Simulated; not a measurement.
# Zn8Au8, PBE: a self-consistent calculation at fixed positions

Program: an electronic-structure code (development build), plane waves with its own PAW datasets. The cell is a known structure type with other elements put in, at an estimated volume. It was generated, and needn't be a real material.

## Input

Lengths are in Å, energies in eV and positions fractional. Keys for the starting density, mixing and convergence are left out.

```yaml
crystal:
  lattice:
    - [5.792852, 0.0, 0.0]
    - [0.0, 7.211719, 0.0]
    - [0.0, 0.0, 7.560147]
  atoms:
    - { symbol: Zn, position: [0.4539, 0.1115, 0.8673] }
    - { symbol: Zn, position: [0.0461, 0.8885, 0.3673] }
    - { symbol: Zn, position: [0.9539, 0.3885, 0.1327] }
    - { symbol: Zn, position: [0.5461, 0.6115, 0.6327] }
    - { symbol: Zn, position: [0.5461, 0.8885, 0.1327] }
    - { symbol: Zn, position: [0.9539, 0.1115, 0.6327] }
    - { symbol: Zn, position: [0.0461, 0.6115, 0.8673] }
    - { symbol: Zn, position: [0.4539, 0.3885, 0.3673] }
    - { symbol: Au, position: [0.142, 0.0841, 0.1083] }
    - { symbol: Au, position: [0.358, 0.9159, 0.6083] }
    - { symbol: Au, position: [0.642, 0.4159, 0.8917] }
    - { symbol: Au, position: [0.858, 0.5841, 0.3917] }
    - { symbol: Au, position: [0.858, 0.9159, 0.8917] }
    - { symbol: Au, position: [0.642, 0.0841, 0.3917] }
    - { symbol: Au, position: [0.358, 0.5841, 0.1083] }
    - { symbol: Au, position: [0.142, 0.4159, 0.6083] }
kpoints:
  mp_grid: { grid: [3, 3, 3], shift: [0.0, 0.0, 0.5] }
magnetization:
  spin_polarized: false
scf:
  occupations: { method: fermi_dirac }
  lower_state_search: "off"
hamiltonian:
  pseudopotentials: { kind: paw }
  xc: pbe
basis:
  ecutwfc: 420
```

## Result

- Free energy: -131744.9258 eV per cell, -8234.0579 eV per atom (its zero depends on the PAW datasets)
- Energy extrapolated to zero smearing: -131744.8411 eV per cell
- Valence electrons: 248
- k-points at the start of the run: 8
- Spin: not polarised

Electrons near each atom are the smooth valence density's integral over a sphere (radii in Å: Zn 1.40, Au 1.40). The spheres may overlap, only waves up to 11 Å⁻¹ are summed, and the values aren't ionic charges.

| Atom | Electrons |
|---|---|
| Zn 1 | 11.35 |
| Zn 2 | 11.35 |
| Zn 3 | 11.35 |
| Zn 4 | 11.35 |
| Zn 5 | 11.35 |
| Zn 6 | 11.35 |
| Zn 7 | 11.35 |
| Zn 8 | 11.35 |
| Au 9 | 17.94 |
| Au 10 | 17.94 |
| Au 11 | 17.94 |
| Au 12 | 17.94 |
| Au 13 | 17.94 |
| Au 14 | 17.94 |
| Au 15 | 17.94 |
| Au 16 | 17.94 |

Long-wave Fourier components of the smooth valence density, as its integral over the cell times exp(-iG·r), in electrons:

| h k l | d, Å | Re | Im |
|---|---|---|---|
| 1 1 1 | 3.877 | 10.0 | 0.00 |
| 1 1 -1 | 3.877 | 10.0 | 0.00 |
| 1 -1 1 | 3.877 | 10.0 | 0.00 |
| 1 -1 -1 | 3.877 | 10.0 | 0.00 |
| 0 0 2 | 3.780 | 15.9 | 0.00 |
| 0 2 0 | 3.606 | 65.2 | 0.00 |
| 0 2 1 | 3.255 | -3.82 | 0.00 |
| 0 2 -1 | 3.255 | 3.82 | 0.00 |
| 1 0 2 | 3.166 | -54.9 | 0.00 |
| 1 0 -2 | 3.166 | 54.9 | 0.00 |
| 1 1 2 | 2.899 | -68.5 | 0.00 |
| 1 1 -2 | 2.899 | 68.5 | 0.00 |
| 1 -1 2 | 2.899 | 68.5 | 0.00 |
| 1 -1 -2 | 2.899 | -68.5 | 0.00 |

This state isn't known to be the ground state.
